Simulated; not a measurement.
# Er2Co2Si4, PBE: a self-consistent calculation at fixed positions

Program: an electronic-structure code (development build), plane waves with its own PAW datasets. The cell is a known structure type with other elements put in, then strained and with its atoms displaced. It was generated, and needn't be a real material.

## Input

Lengths are in Å, energies in eV and positions fractional. Keys for the starting density, mixing and convergence are left out.

```yaml
crystal:
  lattice:
    - [3.860187, -0.038315, 0.028594]
    - [2.010285, -8.146736, 0.007651]
    - [-0.028518, -0.003167, -3.827431]
  atoms:
    - { symbol: Er, position: [0.123137, 0.786194, 0.78955] }
    - { symbol: Er, position: [0.853671, 0.185208, 0.275673] }
    - { symbol: Co, position: [0.337016, 0.349628, 0.680675] }
    - { symbol: Co, position: [0.668981, 0.618145, 0.256651] }
    - { symbol: Si, position: [0.464886, 0.045394, 0.758234] }
    - { symbol: Si, position: [0.606441, 0.933739, 0.18829] }
    - { symbol: Si, position: [0.733124, 0.514481, 0.704155] }
    - { symbol: Si, position: [0.256088, 0.510647, 0.26909] }
kpoints:
  mp_grid: { grid: [5, 3, 5], shift: [0.0, 0.0, 0.0] }
magnetization:
  spin_polarized: false
scf:
  occupations: { method: fermi_dirac }
  lower_state_search: "off"
hamiltonian:
  pseudopotentials: { kind: paw }
  xc: pbe
basis:
  ecutwfc: 420
```

## Result

- Free energy: -36968.4658 eV per cell, -4621.0582 eV per atom (its zero depends on the PAW datasets)
- Energy extrapolated to zero smearing: -36967.9345 eV per cell
- Valence electrons: 94
- k-points at the start of the run: 38
- Spin: not polarised

Electrons near each atom are the smooth valence density's integral over a sphere (radii in Å: Er 1.40, Co 1.39, Si 1.40). The spheres may overlap, only waves up to 11 Å⁻¹ are summed, and the values aren't ionic charges.

| Atom | Electrons |
|---|---|
| Er 1 | 20.25 |
| Er 2 | 20.20 |
| Co 3 | 17.22 |
| Co 4 | 17.80 |
| Si 5 | 4.07 |
| Si 6 | 4.13 |
| Si 7 | 4.44 |
| Si 8 | 4.46 |

Long-wave Fourier components of the smooth valence density, as its integral over the cell times exp(-iG·r), in electrons:

| h k l | d, Å | Re | Im |
|---|---|---|---|
| 0 1 0 | 8.126 | -9.12 | -0.06 |
| 0 2 0 | 4.063 | -23.3 | -5.89 |
| 0 0 1 | 3.827 | -5.04 | -1.57 |
| 1 1 0 | 3.772 | 18.0 | 4.82 |
| 1 0 0 | 3.738 | 4.24 | 2.64 |
| 0 1 1 | 3.465 | -4.21 | 10.9 |
| 0 1 -1 | 3.460 | 14.3 | 10.3 |
| 1 2 0 | 3.173 | 18.3 | 4.04 |
| 1 -1 0 | 3.114 | 8.67 | -2.24 |
| 0 2 1 | 2.788 | -37.4 | -8.02 |
| 0 2 -1 | 2.783 | 37.3 | 6.08 |
| 0 3 0 | 2.709 | -3.21 | 0.55 |
| 1 1 -1 | 2.705 | 32.5 | 1.92 |
| 1 0 -1 | 2.694 | -34.8 | -1.30 |

This state isn't known to be the ground state.
